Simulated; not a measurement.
# CsF2, B3LYP: a self-consistent calculation at fixed positions

Program: an electronic-structure code (development build), plane waves with its own PAW datasets. The system is an isolated atom, molecule or cluster in a periodic box.

## Input

Lengths are in Å, energies in eV and positions fractional. Keys for the starting density, mixing and convergence are left out.

```yaml
crystal:
  lattice:
    - [14.683759, 0.0, 0.0]
    - [0.0, 14.683759, 0.0]
    - [0.0, 0.0, 14.683759]
  atoms:
    - { symbol: Cs, position: [0.5, 0.5, 0.5] }
    - { symbol: F, position: [0.5, 0.5, 0.690514359] }
    - { symbol: F, position: [0.5, 0.5, 0.309485641] }
kpoints:
  mp_grid: { grid: [1, 1, 1], shift: [0, 0, 0] }
magnetization:
  spin_polarized: true
scf:
  occupations: { method: fermi_dirac, width: 0.0905 }
hamiltonian:
  pseudopotentials: { kind: paw }
  xc: b3lyp
basis:
  ecutwfc: 420
```

## Result

- Free energy: -7306.7036 eV per cell, -2435.5679 eV per atom (its zero depends on the PAW datasets)
- Valence electrons: 23
- k-points at the start of the run: 1
- Spin: collinear
- Total spin moment of the cell: about -1.0 μB

Electrons near each atom are the smooth valence density's integral over a sphere (radii in Å: Cs 1.40, F 0.96). The spheres may overlap, only waves up to 11 Å⁻¹ are summed, and the values aren't ionic charges. The spin moments are the program's own, from other spheres that don't overlap.

| Atom | Electrons | Spin moment, μB |
|---|---|---|
| Cs 1 | 6.64 | -0.04 |
| F 2 | 6.48 | -0.49 |
| F 3 | 6.48 | -0.49 |

Long-wave Fourier components of the smooth valence density, as its integral over the cell times exp(-iG·r), in electrons:

| h k l | d, Å | Re | Im |
|---|---|---|---|
| 0 0 1 | 14.684 | -13.2 | 0.00 |
| 0 1 0 | 14.684 | -22.5 | 0.00 |
| 1 0 0 | 14.684 | -22.5 | 0.00 |
| 0 1 1 | 10.383 | 12.8 | 0.00 |
| 0 1 -1 | 10.383 | 12.8 | 0.00 |
| 1 0 1 | 10.383 | 12.8 | 0.00 |
| 1 0 -1 | 10.383 | 12.8 | 0.00 |
| 1 1 0 | 10.383 | 21.9 | 0.00 |
| 1 -1 0 | 10.383 | 21.9 | 0.00 |
| 1 1 1 | 8.478 | -12.4 | 0.00 |
| 1 1 -1 | 8.478 | -12.4 | 0.00 |
| 1 -1 1 | 8.478 | -12.4 | 0.00 |
| 1 -1 -1 | 8.478 | -12.4 | 0.00 |
| 0 0 2 | 7.342 | -3.45 | 0.00 |

This state isn't known to be the ground state.
